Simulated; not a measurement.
# CoPb2, PBEsol: a self-consistent calculation at fixed positions

Program: an electronic-structure code (development build), plane waves with its own PAW datasets. The cell is a known structure type with other elements put in, then strained and with its atoms displaced. It was generated, and needn't be a real material.

## Input

Lengths are in Å, energies in eV and positions fractional. Keys for the starting density, mixing and convergence are left out.

```yaml
crystal:
  lattice:
    - [3.953583, 0.006402, -0.007696]
    - [-1.971247, 3.411691, 0.010555]
    - [-0.015953, -2.264257, 6.239081]
  atoms:
    - { symbol: Co, position: [0.984832, 0.986795, 0.01986] }
    - { symbol: Pb, position: [0.245821, 0.578433, 0.741583] }
    - { symbol: Pb, position: [0.704812, 0.469925, 0.254032] }
kpoints:
  mp_grid: { grid: [5, 6, 3], shift: [0.0, 0.0, 0.5] }
magnetization:
  spin_polarized: false
scf:
  occupations: { method: fermi_dirac, width: 0.0103 }
  lower_state_search: "off"
hamiltonian:
  pseudopotentials: { kind: paw }
  xc: pbesol
basis:
  ecutwfc: 420
```

## Result

- Free energy: -28601.0097 eV per cell, -9533.6699 eV per atom (its zero depends on the PAW datasets)
- Energy extrapolated to zero smearing: -28601.0091 eV per cell
- Valence electrons: 45
- k-points at the start of the run: 46
- Spin: not polarised

Electrons near each atom are the smooth valence density's integral over a sphere (radii in Å: Co 1.39, Pb 1.40). The spheres may overlap, only waves up to 11 Å⁻¹ are summed, and the values aren't ionic charges.

| Atom | Electrons |
|---|---|
| Co 1 | 16.43 |
| Pb 2 | 11.95 |
| Pb 3 | 11.99 |

Long-wave Fourier components of the smooth valence density, as its integral over the cell times exp(-iG·r), in electrons:

| h k l | d, Å | Re | Im |
|---|---|---|---|
| 0 0 1 | 6.244 | 14.7 | -1.99 |
| 1 0 0 | 3.370 | 11.2 | 0.92 |
| 1 -1 0 | 3.365 | 10.0 | -0.94 |
| 0 1 -1 | 3.357 | 19.1 | 1.76 |
| 1 0 -1 | 3.219 | -2.84 | 0.63 |
| 0 1 0 | 3.212 | -1.88 | 3.37 |
| 1 -1 1 | 3.204 | -1.67 | -6.33 |
| 0 0 2 | 3.122 | -3.02 | -3.60 |
| 1 -1 -1 | 2.767 | 24.7 | 5.48 |
| 1 0 1 | 2.763 | 25.3 | 1.91 |
| 0 1 -2 | 2.754 | 23.5 | 1.70 |
| 1 0 -2 | 2.530 | 13.2 | 4.16 |
| 0 1 1 | 2.529 | 7.84 | 0.03 |
| 1 -1 2 | 2.518 | 14.3 | -1.57 |

This state isn't known to be the ground state.
